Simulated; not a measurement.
# VRu3Se4, a composed functional: a self-consistent calculation at fixed positions

Program: an electronic-structure code (development build), plane waves with its own PAW datasets. The cell is a known structure type with other elements put in, then strained and with its atoms displaced. It was generated, and needn't be a real material.

## Input

Lengths are in Å, energies in eV and positions fractional. Keys for the starting density, mixing and convergence are left out.

```yaml
crystal:
  lattice:
    - [5.662033, 0.003373, 0.015923]
    - [0.003373, 5.660704, 0.015356]
    - [0.015923, 0.015356, 5.65137]
  atoms:
    - { symbol: V, position: [0.995609, 0.993851, 0.99997] }
    - { symbol: Ru, position: [0.487984, 0.010961, 0.007092] }
    - { symbol: Ru, position: [0.973114, 0.476546, 0.993332] }
    - { symbol: Ru, position: [0.994865, 0.997856, 0.478203] }
    - { symbol: Se, position: [0.22574, 0.245719, 0.230355] }
    - { symbol: Se, position: [0.24491, 0.726454, 0.780043] }
    - { symbol: Se, position: [0.751935, 0.781531, 0.236681] }
    - { symbol: Se, position: [0.780912, 0.239625, 0.754455] }
kpoints:
  mp_grid: { grid: [3, 3, 3], shift: [0.0, 0.0, 0.0] }
magnetization:
  spin_polarized: false
scf:
  occupations: { method: gaussian, width: 0.115 }
  lower_state_search: "off"
hamiltonian:
  pseudopotentials: { kind: paw }
  xc:
    exchange: { pbe: { weight: 1.0, kappa: 0.488, mu: 0.2072 } }
    correlation: pbe
basis:
  ecutwfc: 420
```

## Result

- Free energy: -42316.1474 eV per cell, -5289.5184 eV per atom (its zero depends on the PAW datasets)
- Energy extrapolated to zero smearing: -42316.1294 eV per cell
- Valence electrons: 125
- k-points at the start of the run: 14
- Spin: not polarised

Electrons near each atom are the smooth valence density's integral over a sphere (radii in Å: V 1.40, Ru 1.40, Se 1.40). The spheres may overlap, only waves up to 11 Å⁻¹ are summed, and the values aren't ionic charges.

| Atom | Electrons |
|---|---|
| V 1 | 12.85 |
| Ru 2 | 15.25 |
| Ru 3 | 15.45 |
| Ru 4 | 15.29 |
| Se 5 | 15.48 |
| Se 6 | 15.17 |
| Se 7 | 15.49 |
| Se 8 | 15.54 |

Long-wave Fourier components of the smooth valence density, as its integral over the cell times exp(-iG·r), in electrons:

| h k l | d, Å | Re | Im |
|---|---|---|---|
| 1 0 0 | 5.662 | 30.3 | 1.92 |
| 0 1 0 | 5.661 | 27.1 | -2.73 |
| 0 0 1 | 5.651 | 31.0 | -2.01 |
| 1 0 1 | 4.011 | -1.38 | -1.35 |
| 0 1 1 | 4.010 | -1.59 | -7.38 |
| 1 1 0 | 4.005 | -1.18 | -1.57 |
| 1 -1 0 | 4.001 | -1.63 | 6.80 |
| 1 0 -1 | 3.989 | -1.67 | -1.70 |
| 0 1 -1 | 3.989 | -1.98 | 5.62 |
| 1 1 1 | 3.280 | -21.6 | 40.3 |
| 1 -1 1 | 3.266 | -22.8 | -47.2 |
| 1 -1 -1 | 3.265 | -21.3 | 44.6 |
| 1 1 -1 | 3.256 | -21.4 | -46.0 |
| 2 0 0 | 2.831 | -5.66 | 5.87 |

This state isn't known to be the ground state.
